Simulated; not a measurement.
# Ti6Zr2, PBE: a self-consistent calculation at fixed positions

Program: an electronic-structure code (development build), plane waves with its own PAW datasets. The cell is a known structure type with other elements put in, then strained and with its atoms displaced. It was generated, and needn't be a real material.

## Input

Lengths are in Å, energies in eV and positions fractional. Keys for the starting density, mixing and convergence are left out.

```yaml
crystal:
  lattice:
    - [2.892216, 5.013367, 3.6e-05]
    - [-2.891573, 5.012996, 0.001215]
    - [-0.000954, 0.000584, 4.684416]
  atoms:
    - { symbol: Ti, position: [0.832442, 0.335922, 0.256309] }
    - { symbol: Ti, position: [0.668881, 0.160775, 0.756055] }
    - { symbol: Ti, position: [0.834759, 0.833675, 0.257941] }
    - { symbol: Ti, position: [0.168015, 0.674063, 0.741043] }
    - { symbol: Ti, position: [0.32326, 0.829006, 0.255668] }
    - { symbol: Ti, position: [0.162157, 0.168981, 0.746003] }
    - { symbol: Zr, position: [0.330323, 0.342924, 0.257977] }
    - { symbol: Zr, position: [0.671645, 0.671529, 0.754912] }
kpoints:
  mp_grid: { grid: [4, 4, 4], shift: [0.0, 0.0, 0.5] }
magnetization:
  spin_polarized: false
scf:
  occupations: { method: fermi_dirac }
  lower_state_search: "off"
hamiltonian:
  pseudopotentials: { kind: paw }
  xc: pbe
basis:
  ecutwfc: 420
```

## Result

- Free energy: -23364.8225 eV per cell, -2920.6028 eV per atom (its zero depends on the PAW datasets)
- Energy extrapolated to zero smearing: -23364.6670 eV per cell
- Valence electrons: 96
- k-points at the start of the run: 32
- Spin: not polarised

Electrons near each atom are the smooth valence density's integral over a sphere (radii in Å: Ti 1.40, Zr 1.40). The spheres may overlap, only waves up to 11 Å⁻¹ are summed, and the values aren't ionic charges.

| Atom | Electrons |
|---|---|
| Ti 1 | 11.09 |
| Ti 2 | 11.09 |
| Ti 3 | 11.11 |
| Ti 4 | 11.12 |
| Ti 5 | 11.10 |
| Ti 6 | 11.08 |
| Zr 7 | 10.40 |
| Zr 8 | 10.39 |

Long-wave Fourier components of the smooth valence density, as its integral over the cell times exp(-iG·r), in electrons:

| h k l | d, Å | Re | Im |
|---|---|---|---|
| 1 1 0 | 5.013 | 1.72 | 0.74 |
| 1 0 0 | 5.010 | 2.00 | -0.09 |
| 0 1 0 | 5.010 | 0.74 | 0.98 |
| 0 0 1 | 4.684 | -1.80 | 0.01 |
| 1 1 1 | 3.423 | -1.62 | -1.20 |
| 0 1 1 | 3.422 | 2.24 | 0.99 |
| 1 1 -1 | 3.422 | 1.45 | 0.68 |
| 1 0 -1 | 3.422 | -2.12 | 1.14 |
| 1 0 1 | 3.421 | 0.82 | 0.81 |
| 0 1 -1 | 3.421 | -1.87 | -1.67 |
| 2 1 0 | 2.894 | -2.72 | -2.45 |
| 1 2 0 | 2.894 | -2.87 | 1.17 |
| 1 -1 0 | 2.892 | -2.80 | 0.38 |
| 2 2 0 | 2.507 | -22.2 | 0.20 |

This state isn't known to be the ground state.
